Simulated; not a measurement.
# Pd3Ce, r2SCAN: a self-consistent calculation at fixed positions

Program: an electronic-structure code (development build), plane waves with its own PAW datasets. The cell is a known structure type with other elements put in, at an estimated volume. It was generated, and needn't be a real material.

## Input

Lengths are in Å, energies in eV and positions fractional. Keys for the starting density, mixing and convergence are left out.

```yaml
crystal:
  lattice:
    - [4.207867, 0.0, 0.0]
    - [0.0, 4.207867, 0.0]
    - [0.0, 0.0, 4.207867]
  atoms:
    - { symbol: Pd, position: [0.0, 0.5, 0.5] }
    - { symbol: Pd, position: [0.5, 0.0, 0.5] }
    - { symbol: Pd, position: [0.5, 0.5, 0.0] }
    - { symbol: Ce, position: [0.0, 0.0, 0.0] }
kpoints:
  mp_grid: { grid: [4, 4, 4], shift: [0.5, 0.5, 0.5] }
magnetization:
  spin_polarized: false
scf:
  occupations: { method: fermi_dirac }
  lower_state_search: standard
hamiltonian:
  pseudopotentials: { kind: paw }
  xc: r2scan
basis:
  ecutwfc: 500
```

## Result

- Free energy: -27550.2902 eV per cell, -6887.5726 eV per atom (its zero depends on the PAW datasets)
- Energy extrapolated to zero smearing: -27550.1953 eV per cell
- Valence electrons: 66
- k-points at the start of the run: 4
- Spin: not polarised

Electrons near each atom are the smooth valence density's integral over a sphere (radii in Å: Pd 1.40, Ce 1.40). The spheres may overlap, only waves up to 11 Å⁻¹ are summed, and the values aren't ionic charges.

| Atom | Electrons |
|---|---|
| Pd 1 | 17.30 |
| Pd 2 | 17.30 |
| Pd 3 | 17.30 |
| Ce 4 | 9.40 |

Long-wave Fourier components of the smooth valence density, as its integral over the cell times exp(-iG·r), in electrons:

| h k l | d, Å | Re | Im |
|---|---|---|---|
| 0 0 1 | 4.208 | -7.29 | 0.00 |
| 0 1 0 | 4.208 | -7.29 | 0.00 |
| 1 0 0 | 4.208 | -7.29 | 0.00 |
| 0 1 1 | 2.975 | -7.14 | 0.00 |
| 0 1 -1 | 2.975 | -7.14 | 0.00 |
| 1 0 1 | 2.975 | -7.14 | 0.00 |
| 1 0 -1 | 2.975 | -7.14 | 0.00 |
| 1 1 0 | 2.975 | -7.14 | 0.00 |
| 1 -1 0 | 2.975 | -7.14 | 0.00 |
| 1 1 1 | 2.429 | 31.5 | 0.00 |
| 1 1 -1 | 2.429 | 31.5 | 0.00 |
| 1 -1 1 | 2.429 | 31.5 | 0.00 |
| 1 -1 -1 | 2.429 | 31.5 | 0.00 |
| 0 0 2 | 2.104 | 25.7 | 0.00 |

This state isn't known to be the ground state.
